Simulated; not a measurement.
# As2Cl10, PBE: a self-consistent calculation at fixed positions

Program: an electronic-structure code (development build), plane waves with its own PAW datasets. The cell is disordered. It was generated, and needn't be a real material.

## Input

Lengths are in Å, energies in eV and positions fractional. Keys for the starting density, mixing and convergence are left out.

```yaml
crystal:
  lattice:
    - [6.502634, -0.132424, 0.574819]
    - [-0.358867, 7.194337, 1.012503]
    - [-0.082079, 0.16643, 7.680674]
  atoms:
    - { symbol: As, position: [0.303506, 0.324064, 0.478258] }
    - { symbol: As, position: [0.888927, 0.2835, 0.78479] }
    - { symbol: Cl, position: [0.054378, 0.484852, 0.151083] }
    - { symbol: Cl, position: [0.397515, 0.850786, 0.387439] }
    - { symbol: Cl, position: [0.928193, 0.768481, 0.378926] }
    - { symbol: Cl, position: [0.134261, 0.936154, 0.707463] }
    - { symbol: Cl, position: [0.763713, 0.201, 0.40612] }
    - { symbol: Cl, position: [0.138023, 0.083346, 0.101491] }
    - { symbol: Cl, position: [0.580277, 0.492102, 0.123062] }
    - { symbol: Cl, position: [0.292891, 0.551144, 0.795208] }
    - { symbol: Cl, position: [0.736441, 0.691631, 0.751885] }
    - { symbol: Cl, position: [0.658469, 0.929211, 0.03641] }
kpoints:
  mp_grid: { grid: [3, 3, 3], shift: [0.5, 0.0, 0.5] }
magnetization:
  spin_polarized: false
scf:
  occupations: { method: fermi_dirac }
  lower_state_search: "off"
hamiltonian:
  pseudopotentials: { kind: paw }
  xc: pbe
basis:
  ecutwfc: 420
```

## Result

- Free energy: -20499.1351 eV per cell, -1708.2613 eV per atom (its zero depends on the PAW datasets)
- Energy extrapolated to zero smearing: -20498.8267 eV per cell
- Valence electrons: 100
- k-points at the start of the run: 14
- Spin: not polarised

Electrons near each atom are the smooth valence density's integral over a sphere (radii in Å: As 1.40, Cl 1.28). The spheres may overlap, only waves up to 11 Å⁻¹ are summed, and the values aren't ionic charges.

| Atom | Electrons |
|---|---|
| As 1 | 13.10 |
| As 2 | 13.11 |
| Cl 3 | 5.89 |
| Cl 4 | 5.89 |
| Cl 5 | 5.86 |
| Cl 6 | 5.92 |
| Cl 7 | 5.93 |
| Cl 8 | 5.91 |
| Cl 9 | 5.93 |
| Cl 10 | 5.91 |
| Cl 11 | 5.90 |
| Cl 12 | 5.89 |

Long-wave Fourier components of the smooth valence density, as its integral over the cell times exp(-iG·r), in electrons:

| h k l | d, Å | Re | Im |
|---|---|---|---|
| 0 0 1 | 7.553 | -5.55 | 3.20 |
| 0 1 0 | 7.161 | -6.32 | -11.2 |
| 1 0 0 | 6.494 | 9.77 | -1.94 |
| 0 1 1 | 5.691 | 2.82 | 1.95 |
| 1 0 1 | 5.152 | -0.71 | 19.7 |
| 1 -1 0 | 4.989 | 5.98 | 10.0 |
| 0 1 -1 | 4.813 | -4.05 | 7.79 |
| 1 0 -1 | 4.724 | 7.80 | 2.59 |
| 1 1 0 | 4.650 | -0.25 | -4.79 |
| 1 1 1 | 4.301 | 12.2 | -3.10 |
| 1 -1 -1 | 4.259 | 1.69 | 8.39 |
| 1 -1 1 | 4.072 | -11.3 | 2.71 |
| 0 0 2 | 3.777 | -4.74 | 5.89 |
| 1 1 -1 | 3.689 | -5.74 | -18.6 |

This state isn't known to be the ground state.
